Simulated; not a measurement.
# Al4I2La4, PBE: a self-consistent calculation at fixed positions

Program: an electronic-structure code (development build), plane waves with its own PAW datasets. The cell is strained, with displaced atoms. It was generated, and needn't be a real material.

## Input

Lengths are in Å, energies in eV and positions fractional. Keys for the starting density, mixing and convergence are left out.

```yaml
crystal:
  lattice:
    - [4.21577, 0.004082, 0.095394]
    - [-2.10435, 3.787395, -0.07993]
    - [0.384147, -0.149881, 18.801691]
  atoms:
    - { symbol: Al, position: [0.67477, 0.365781, 0.006673] }
    - { symbol: Al, position: [0.321886, 0.661506, 0.501494] }
    - { symbol: Al, position: [0.647314, 0.311205, 0.495031] }
    - { symbol: Al, position: [0.331384, 0.646203, 0.992718] }
    - { symbol: I, position: [0.335738, 0.669397, 0.245947] }
    - { symbol: I, position: [0.655941, 0.334002, 0.748898] }
    - { symbol: La, position: [0.986033, 0.976413, 0.114926] }
    - { symbol: La, position: [0.01979, 0.01668, 0.618844] }
    - { symbol: La, position: [0.037302, 0.998549, 0.385512] }
    - { symbol: La, position: [0.028389, 0.002362, 0.87863] }
kpoints:
  mp_grid: { grid: [5, 5, 1], shift: [0.0, 0.0, 0.5] }
magnetization:
  spin_polarized: false
scf:
  occupations: { method: fermi_dirac }
  lower_state_search: "off"
hamiltonian:
  pseudopotentials: { kind: paw }
  xc: pbe
basis:
  ecutwfc: 420
```

## Result

- Free energy: -42183.5188 eV per cell, -4218.3519 eV per atom (its zero depends on the PAW datasets)
- Energy extrapolated to zero smearing: -42183.4122 eV per cell
- Valence electrons: 90
- k-points at the start of the run: 13
- Spin: not polarised

Electrons near each atom are the smooth valence density's integral over a sphere (radii in Å: Al 1.40, I 1.40, La 1.40). The spheres may overlap, only waves up to 11 Å⁻¹ are summed, and the values aren't ionic charges.

| Atom | Electrons |
|---|---|
| Al 1 | 2.31 |
| Al 2 | 2.28 |
| Al 3 | 2.30 |
| Al 4 | 2.30 |
| I 5 | 15.12 |
| I 6 | 15.13 |
| La 7 | 8.20 |
| La 8 | 8.18 |
| La 9 | 8.20 |
| La 10 | 8.18 |

Long-wave Fourier components of the smooth valence density, as the integral over the cell of the density times exp(-iG·r), in electrons:

| h k l | d, Å | Re | Im |
|---|---|---|---|
| 0 0 1 | 18.786 | 0.17 | 0.49 |
| 0 0 2 | 9.393 | -17.6 | -0.89 |
| 0 0 3 | 6.262 | -1.23 | -1.17 |
| 0 0 4 | 4.697 | 5.99 | 1.57 |
| 0 1 0 | 3.789 | 7.70 | 0.32 |
| 0 0 5 | 3.757 | 1.39 | -1.70 |
| 0 1 -1 | 3.726 | -22.1 | 1.33 |
| 0 1 1 | 3.702 | 20.8 | 1.48 |
| 1 0 0 | 3.686 | 6.33 | -2.84 |
| 1 -1 0 | 3.678 | 8.13 | -3.02 |
| 1 -1 1 | 3.641 | 20.3 | 1.62 |
| 1 0 1 | 3.637 | -19.0 | 0.66 |
| 1 0 -1 | 3.597 | 18.8 | 1.11 |
| 1 -1 -1 | 3.579 | -19.7 | -0.61 |

This state isn't known to be the ground state.
